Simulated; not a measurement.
# Ag5Ba2LaS6, r2SCAN: a self-consistent calculation at fixed positions

Program: an electronic-structure code (development build), plane waves with its own PAW datasets. The cell is a slab in vacuum. It was generated, and needn't be a real material.

## Input

Lengths are in Å, energies in eV and positions fractional. Keys for the starting density, mixing and convergence are left out.

```yaml
crystal:
  lattice:
    - [11.254675, 0.0, 0.0]
    - [-0.037702, 4.375158, 0.0]
    - [0.0, 0.0, 22.75908163]
  atoms:
    - { symbol: Ag, position: [0.778048, 0.676011, 0.54301727] }
    - { symbol: Ag, position: [0.289097, 0.694595, 0.5174195] }
    - { symbol: Ag, position: [0.032663, 0.675701, 0.5299284] }
    - { symbol: Ba, position: [0.295408, 0.177747, 0.38236475] }
    - { symbol: Ba, position: [0.712597, 0.710105, 0.37664021] }
    - { symbol: La, position: [0.532258, 0.185155, 0.53167079] }
    - { symbol: S, position: [0.950405, 0.691197, 0.62335979] }
    - { symbol: S, position: [0.115042, 0.687301, 0.43247231] }
    - { symbol: S, position: [0.600012, 0.668444, 0.61486808] }
    - { symbol: S, position: [0.4679, 0.692077, 0.45046489] }
    - { symbol: Ag, position: [0.988291, 0.186374, 0.43925418] }
    - { symbol: Ag, position: [0.083049, 0.177091, 0.62032672] }
    - { symbol: S, position: [0.768201, 0.20706, 0.47704052] }
    - { symbol: S, position: [0.299133, 0.181862, 0.58255914] }
kpoints:
  mp_grid: { grid: [2, 4, 1], shift: [0.5, 0.0, 0.0] }
magnetization:
  spin_polarized: false
scf:
  occupations: { method: fermi_dirac }
hamiltonian:
  pseudopotentials: { kind: paw }
  xc: r2scan
basis:
  ecutwfc: 500
efield:
  axis: 3
  dipole_correction: true
```

## Result

- Free energy: -61658.1882 eV per cell, -4404.1563 eV per atom (its zero depends on the PAW datasets)
- Energy extrapolated to zero smearing: -61658.0699 eV per cell
- Valence electrons: 162
- k-points at the start of the run: 4
- Spin: not polarised

Electrons near each atom are the smooth valence density's integral over a sphere (radii in Å: Ag 1.40, Ba 1.40, La 1.40, S 1.32). The spheres may overlap, only waves up to 11 Å⁻¹ are summed, and the values aren't ionic charges.

| Atom | Electrons |
|---|---|
| Ag 1 | 18.01 |
| Ag 2 | 18.04 |
| Ag 3 | 18.19 |
| Ba 4 | 7.31 |
| Ba 5 | 7.30 |
| La 6 | 8.13 |
| S 7 | 5.23 |
| S 8 | 5.36 |
| S 9 | 5.16 |
| S 10 | 5.38 |
| Ag 11 | 17.97 |
| Ag 12 | 17.90 |
| S 13 | 5.32 |
| S 14 | 5.22 |

Long-wave Fourier components of the smooth valence density, as its integral over the cell times exp(-iG·r), in electrons:

| h k l | d, Å | Re | Im |
|---|---|---|---|
| 0 0 1 | 22.759 | -142 | 11.4 |
| 0 0 2 | 11.380 | 93.2 | -18.9 |
| 1 0 0 | 11.254 | 34.8 | -8.63 |
| 1 0 1 | 10.088 | -27.3 | 16.0 |
| 1 0 -1 | 10.088 | -32.6 | -1.33 |
| 1 0 2 | 8.002 | 14.6 | -14.0 |
| 1 0 -2 | 8.002 | 20.6 | 6.03 |
| 0 0 3 | 7.586 | -40.1 | 20.0 |
| 1 0 3 | 6.291 | -2.58 | 2.75 |
| 1 0 -3 | 6.291 | -3.86 | -2.37 |
| 0 0 4 | 5.690 | 4.20 | -15.7 |
| 2 0 0 | 5.627 | 7.06 | -8.32 |
| 2 0 1 | 5.463 | 3.12 | 11.0 |
| 2 0 -1 | 5.463 | -14.6 | -2.34 |

This state isn't known to be the ground state.
